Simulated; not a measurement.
# Br4Be2, r2SCAN: a self-consistent calculation at fixed positions

Program: an electronic-structure code (development build), plane waves with its own PAW datasets. The cell is strained, with displaced atoms. It was generated, and needn't be a real material.

## Input

Lengths are in Å, energies in eV and positions fractional. Keys for the starting density, mixing and convergence are left out.

```yaml
crystal:
  lattice:
    - [0.016308, -0.004318, 5.515276]
    - [5.524528, -0.011308, 0.016385]
    - [2.743546, 5.155897, -2.753498]
  atoms:
    - { symbol: Br, position: [0.153572, 0.096753, 0.244354] }
    - { symbol: Br, position: [0.869582, 0.91943, 0.744492] }
    - { symbol: Br, position: [0.368256, 0.326629, 0.775097] }
    - { symbol: Br, position: [0.614326, 0.640926, 0.225497] }
    - { symbol: Be, position: [0.264949, 0.982243, 0.01854] }
    - { symbol: Be, position: [0.748631, 0.019274, 0.002221] }
kpoints:
  mp_grid: { grid: [4, 4, 4], shift: [0.0, 0.0, 0.0] }
magnetization:
  spin_polarized: false
scf:
  occupations: { method: gaussian, width: 0.1952 }
  lower_state_search: "off"
hamiltonian:
  pseudopotentials: { kind: paw }
  xc: r2scan
basis:
  ecutwfc: 500
```

## Result

- Free energy: -11364.7724 eV per cell, -1894.1287 eV per atom (its zero depends on the PAW datasets)
- Energy extrapolated to zero smearing: -11364.7724 eV per cell
- Valence electrons: 32
- k-points at the start of the run: 36
- Spin: not polarised

Electrons near each atom are the smooth valence density's integral over a sphere (radii in Å: Br 1.40, Be 1.31). The spheres may overlap, only waves up to 11 Å⁻¹ are summed, and the values aren't ionic charges.

| Atom | Electrons |
|---|---|
| Br 1 | 6.19 |
| Br 2 | 6.15 |
| Br 3 | 6.21 |
| Br 4 | 6.17 |
| Be 5 | 2.25 |
| Be 6 | 1.90 |

Long-wave Fourier components of the smooth valence density, as its integral over the cell times exp(-iG·r), in electrons:

| h k l | d, Å | Re | Im |
|---|---|---|---|
| 0 0 1 | 5.159 | 4.02 | -0.10 |
| 0 1 0 | 4.879 | 5.19 | -0.96 |
| 1 0 -1 | 4.867 | -0.23 | -1.35 |
| 0 1 1 | 4.862 | 4.25 | 0.70 |
| 1 0 0 | 4.861 | -1.00 | -0.85 |
| 1 1 0 | 3.915 | -0.46 | -0.44 |
| 1 -1 -1 | 3.892 | 2.04 | -0.17 |
| 1 1 -1 | 3.125 | 11.8 | -0.07 |
| 1 1 1 | 3.113 | -12.2 | -0.43 |
| 1 -1 0 | 3.110 | 11.6 | -0.47 |
| 1 -1 -2 | 3.104 | -11.8 | 0.74 |
| 0 1 -1 | 2.925 | -1.36 | -0.75 |
| 1 0 -2 | 2.921 | -0.79 | 0.60 |
| 1 0 1 | 2.917 | -1.24 | 0.25 |

This state isn't known to be the ground state.
